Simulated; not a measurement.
# AlBi2F4, PBE with spin-orbit coupling: a self-consistent calculation at fixed positions

Program: an electronic-structure code (development build), plane waves with its own PAW datasets. The cell is a known structure type with other elements put in, at an estimated volume. It was generated, and needn't be a real material.

## Input

Lengths are in Å, energies in eV and positions fractional. Keys for the starting density, mixing and convergence are left out.

```yaml
crystal:
  lattice:
    - [1.831267, 3.171844, 0.0]
    - [-1.831267, 3.171844, 0.0]
    - [0.0, -2.114563, 11.524826]
  atoms:
    - { symbol: Al, position: [0.0, 0.0, 0.0] }
    - { symbol: Bi, position: [0.4249, 0.4249, 0.2747] }
    - { symbol: Bi, position: [0.5751, 0.5751, 0.7253] }
    - { symbol: F, position: [0.1333, 0.1333, 0.3999] }
    - { symbol: F, position: [0.8667, 0.8667, 0.6001] }
    - { symbol: F, position: [0.2944, 0.2944, 0.8832] }
    - { symbol: F, position: [0.7056, 0.7056, 0.1168] }
kpoints:
  mp_grid: { grid: [6, 6, 2], shift: [0.5, 0.5, 0.0] }
magnetization:
  noncollinear: true
  spin_orbit: true
scf:
  occupations: { method: fermi_dirac }
hamiltonian:
  pseudopotentials: { kind: paw_fr }
  xc: pbe
basis:
  ecutwfc: 420
```

## Result

- Free energy: -28645.7277 eV per cell, -4092.2468 eV per atom (its zero depends on the PAW datasets)
- Energy extrapolated to zero smearing: -28645.6700 eV per cell
- Valence electrons: 61
- k-points at the start of the run: 24
- Spin: spinor wavefunctions, with every site's spin moment under 0.01 μB

Electrons near each atom are the smooth valence density's integral over a sphere (radii in Å: Al 1.40, Bi 1.40, F 0.96). The spheres may overlap, only waves up to 11 Å⁻¹ are summed, and the values aren't ionic charges.

| Atom | Electrons |
|---|---|
| Al 1 | 1.58 |
| Bi 2 | 12.61 |
| Bi 3 | 12.61 |
| F 4 | 6.61 |
| F 5 | 6.61 |
| F 6 | 6.63 |
| F 7 | 6.63 |

Long-wave Fourier components of the smooth valence density, as its integral over the cell times exp(-iG·r), in electrons:

| h k l | d, Å | Re | Im |
|---|---|---|---|
| 0 0 1 | 11.525 | -2.74 | 0.00 |
| 0 0 2 | 5.762 | -15.8 | 0.00 |
| 0 0 3 | 3.842 | 6.19 | 0.00 |
| 0 1 0 | 3.159 | -9.65 | 0.00 |
| 1 1 -1 | 3.159 | -9.66 | 0.00 |
| 1 0 0 | 3.159 | -9.65 | 0.00 |
| 0 1 -1 | 3.120 | -0.57 | 0.00 |
| 1 1 0 | 3.120 | -0.56 | 0.00 |
| 1 0 -1 | 3.120 | -0.57 | 0.00 |
| 0 1 1 | 2.978 | -10.4 | 0.00 |
| 1 0 1 | 2.978 | -10.4 | 0.00 |
| 1 1 -2 | 2.978 | -10.4 | 0.00 |
| 0 1 -2 | 2.883 | -4.82 | 0.00 |
| 1 0 -2 | 2.883 | -4.82 | 0.00 |

This state isn't known to be the ground state.
